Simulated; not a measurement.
# HfSi, r2SCAN: a self-consistent calculation at fixed positions

Program: an electronic-structure code (development build), plane waves with its own PAW datasets. The cell is a known structure type with other elements put in, at an estimated volume. It was generated, and needn't be a real material.

## Input

Lengths are in Å, energies in eV and positions fractional. Keys for the starting density, mixing and convergence are left out.

```yaml
crystal:
  lattice:
    - [0.0, 2.521134, 2.521134]
    - [2.521134, 0.0, 2.521134]
    - [2.521134, 2.521134, 0.0]
  atoms:
    - { symbol: Hf, position: [0.5, 0.5, 0.5] }
    - { symbol: Si, position: [0.0, 0.0, 0.0] }
kpoints:
  mp_grid: { grid: [6, 6, 6], shift: [0.0, 0.0, 0.0] }
magnetization:
  spin_polarized: false
scf:
  occupations: { method: fermi_dirac }
  lower_state_search: "off"
hamiltonian:
  pseudopotentials: { kind: paw }
  xc: r2scan
basis:
  ecutwfc: 500
```

## Result

- Free energy: -16372.8514 eV per cell, -8186.4257 eV per atom (its zero depends on the PAW datasets)
- Energy extrapolated to zero smearing: -16372.8439 eV per cell
- Valence electrons: 30
- k-points at the start of the run: 16
- Spin: not polarised

Electrons near each atom are the smooth valence density's integral over a sphere (radii in Å: Hf 1.40, Si 1.40). The spheres may overlap, only waves up to 11 Å⁻¹ are summed, and the values aren't ionic charges.

| Atom | Electrons |
|---|---|
| Hf 1 | 24.42 |
| Si 2 | 4.07 |

Long-wave Fourier components of the smooth valence density, as its integral over the cell times exp(-iG·r), in electrons:

| h k l | d, Å | Re | Im |
|---|---|---|---|
| 0 0 1 | 2.911 | -16.0 | 0.00 |
| 0 1 0 | 2.911 | -16.0 | 0.00 |
| 1 0 0 | 2.911 | -16.0 | 0.00 |
| 1 1 1 | 2.911 | -16.0 | 0.00 |
| 0 1 1 | 2.521 | 15.9 | 0.00 |
| 1 0 1 | 2.521 | 15.9 | 0.00 |
| 1 1 0 | 2.521 | 15.9 | 0.00 |
| 0 1 -1 | 1.783 | 10.3 | 0.00 |
| 1 0 -1 | 1.783 | 10.3 | 0.00 |
| 1 1 2 | 1.783 | 10.3 | 0.00 |
| 1 -1 0 | 1.783 | 10.3 | 0.00 |
| 1 2 1 | 1.783 | 10.3 | 0.00 |
| 2 1 1 | 1.783 | 10.3 | 0.00 |
| 0 1 2 | 1.520 | -8.28 | 0.00 |

This state isn't known to be the ground state.
